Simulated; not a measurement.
# CdY, r2SCAN: a self-consistent calculation at fixed positions

Program: an electronic-structure code (development build), plane waves with its own PAW datasets. The cell is a known structure type with other elements put in, at an estimated volume, with no exact symmetry. It was generated, and needn't be a real material.

## Input

Lengths are in Å, energies in eV and positions fractional. Keys for the starting density, mixing and convergence are left out.

```yaml
crystal:
  lattice:
    - [3.77812604, 0.0249622, -0.02220827]
    - [0.0249622, 3.79440065, -0.00120624]
    - [-0.02220827, -0.00120624, 3.78663274]
  atoms:
    - { symbol: Cd, position: [0.06633, 0.027193, 3.3e-05] }
    - { symbol: "Y", position: [0.471583, 0.526286, 0.480509] }
kpoints:
  mp_grid: { grid: [5, 5, 5], shift: [0.5, 0.5, 0.0] }
magnetization:
  spin_polarized: false
scf:
  occupations: { method: gaussian, width: 0.2855 }
  lower_state_search: "off"
hamiltonian:
  pseudopotentials: { kind: paw }
  xc: r2scan
basis:
  ecutwfc: 500
```

## Result

- Free energy: -12128.5618 eV per cell, -6064.2809 eV per atom (its zero depends on the PAW datasets)
- Energy extrapolated to zero smearing: -12128.5304 eV per cell
- Valence electrons: 31
- k-points at the start of the run: 63
- Spin: not polarised

Electrons near each atom are the smooth valence density's integral over a sphere (radii in Å: Cd 1.40, Y 1.40). The spheres may overlap, only waves up to 11 Å⁻¹ are summed, and the values aren't ionic charges.

| Atom | Electrons |
|---|---|
| Cd 1 | 18.85 |
| Y 2 | 8.76 |

Long-wave Fourier components of the smooth valence density, as the integral over the cell of the density times exp(-iG·r), in electrons:

| h k l | d, Å | Re | Im |
|---|---|---|---|
| 0 1 0 | 3.794 | 8.77 | -1.55 |
| 0 0 1 | 3.786 | 8.97 | -0.81 |
| 1 0 0 | 3.778 | 7.69 | -7.44 |
| 1 1 0 | 2.695 | 14.8 | -6.83 |
| 1 0 -1 | 2.690 | 15.8 | -4.77 |
| 0 1 -1 | 2.681 | 16.5 | -3.37 |
| 0 1 1 | 2.679 | 16.7 | -2.30 |
| 1 -1 0 | 2.660 | 16.1 | -1.50 |
| 1 0 1 | 2.659 | 15.5 | -3.67 |
| 1 1 -1 | 2.205 | 5.04 | -5.30 |
| 1 1 1 | 2.187 | 5.01 | -6.09 |
| 1 -1 -1 | 2.184 | 6.47 | -3.22 |
| 1 -1 1 | 2.168 | 6.70 | -3.98 |
| 0 2 0 | 1.897 | 10.5 | -3.71 |

This state isn't known to be the ground state.
